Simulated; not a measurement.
# Tm2Se8Rb2P2, r2SCAN: a self-consistent calculation at fixed positions

Program: an electronic-structure code (development build), plane waves with its own PAW datasets. The cell is a known structure type with other elements put in, then strained and with its atoms displaced. It was generated, and needn't be a real material.

## Input

Lengths are in Å, energies in eV and positions fractional. Keys for the starting density, mixing and convergence are left out.

```yaml
crystal:
  lattice:
    - [6.679837, -0.009, 0.012681]
    - [-0.009138, 6.764838, -0.00642]
    - [-2.663128, -0.004348, 8.375221]
  atoms:
    - { symbol: Tm, position: [0.726127, 0.251326, 0.541376] }
    - { symbol: Tm, position: [0.261644, 0.739264, 0.454118] }
    - { symbol: Se, position: [0.081903, 0.237877, 0.823956] }
    - { symbol: Se, position: [0.894373, 0.735806, 0.160671] }
    - { symbol: Se, position: [0.1127, 0.25527, 0.464001] }
    - { symbol: Se, position: [0.844238, 0.774254, 0.559423] }
    - { symbol: Se, position: [0.492518, 0.994545, 0.265765] }
    - { symbol: Se, position: [0.550066, 0.500915, 0.769439] }
    - { symbol: Se, position: [0.514557, 0.982464, 0.748112] }
    - { symbol: Se, position: [0.498448, 0.505487, 0.293055] }
    - { symbol: Rb, position: [0.803293, 0.251342, 0.08919] }
    - { symbol: Rb, position: [0.217166, 0.739887, 0.916021] }
    - { symbol: P, position: [0.295159, 0.239558, 0.700409] }
    - { symbol: P, position: [0.730373, 0.719607, 0.323353] }
kpoints:
  mp_grid: { grid: [3, 3, 2], shift: [0.5, 0.5, 0.0] }
magnetization:
  spin_polarized: false
scf:
  occupations: { method: fermi_dirac }
  lower_state_search: standard
hamiltonian:
  pseudopotentials: { kind: paw }
  xc: r2scan
basis:
  ecutwfc: 500
```

## Result

- Free energy: -77756.6568 eV per cell, -5554.0469 eV per atom (its zero depends on the PAW datasets)
- Energy extrapolated to zero smearing: -77756.3378 eV per cell
- Valence electrons: 202
- k-points at the start of the run: 10
- Spin: not polarised

Electrons near each atom are the smooth valence density's integral over a sphere (radii in Å: Tm 1.40, Se 1.40, Rb 1.40, P 1.39). The spheres may overlap, only waves up to 11 Å⁻¹ are summed, and the values aren't ionic charges.

| Atom | Electrons |
|---|---|
| Tm 1 | 20.84 |
| Tm 2 | 20.77 |
| Se 3 | 15.36 |
| Se 4 | 15.31 |
| Se 5 | 15.34 |
| Se 6 | 15.37 |
| Se 7 | 15.10 |
| Se 8 | 15.08 |
| Se 9 | 15.16 |
| Se 10 | 15.37 |
| Rb 11 | 7.48 |
| Rb 12 | 7.47 |
| P 13 | 5.37 |
| P 14 | 5.69 |

Long-wave Fourier components of the smooth valence density, as its integral over the cell times exp(-iG·r), in electrons:

| h k l | d, Å | Re | Im |
|---|---|---|---|
| 0 0 1 | 8.380 | -49.0 | 2.81 |
| 0 1 0 | 6.765 | -1.08 | 2.34 |
| 1 0 0 | 6.370 | -16.6 | 9.10 |
| 1 0 -1 | 6.019 | 1.63 | -1.67 |
| 0 1 -1 | 5.269 | -25.5 | -1.74 |
| 0 1 1 | 5.259 | 25.5 | 4.81 |
| 1 -1 0 | 4.645 | -8.87 | 3.20 |
| 1 1 0 | 4.630 | 9.28 | -7.31 |
| 1 -1 -1 | 4.500 | 20.4 | -8.46 |
| 1 1 -1 | 4.493 | -26.7 | -1.91 |
| 1 0 1 | 4.464 | 6.70 | 0.36 |
| 0 0 2 | 4.190 | -8.82 | 8.91 |
| 1 0 -2 | 4.116 | 2.68 | 9.35 |
| 1 -1 1 | 3.732 | 2.30 | -1.33 |

This state isn't known to be the ground state.
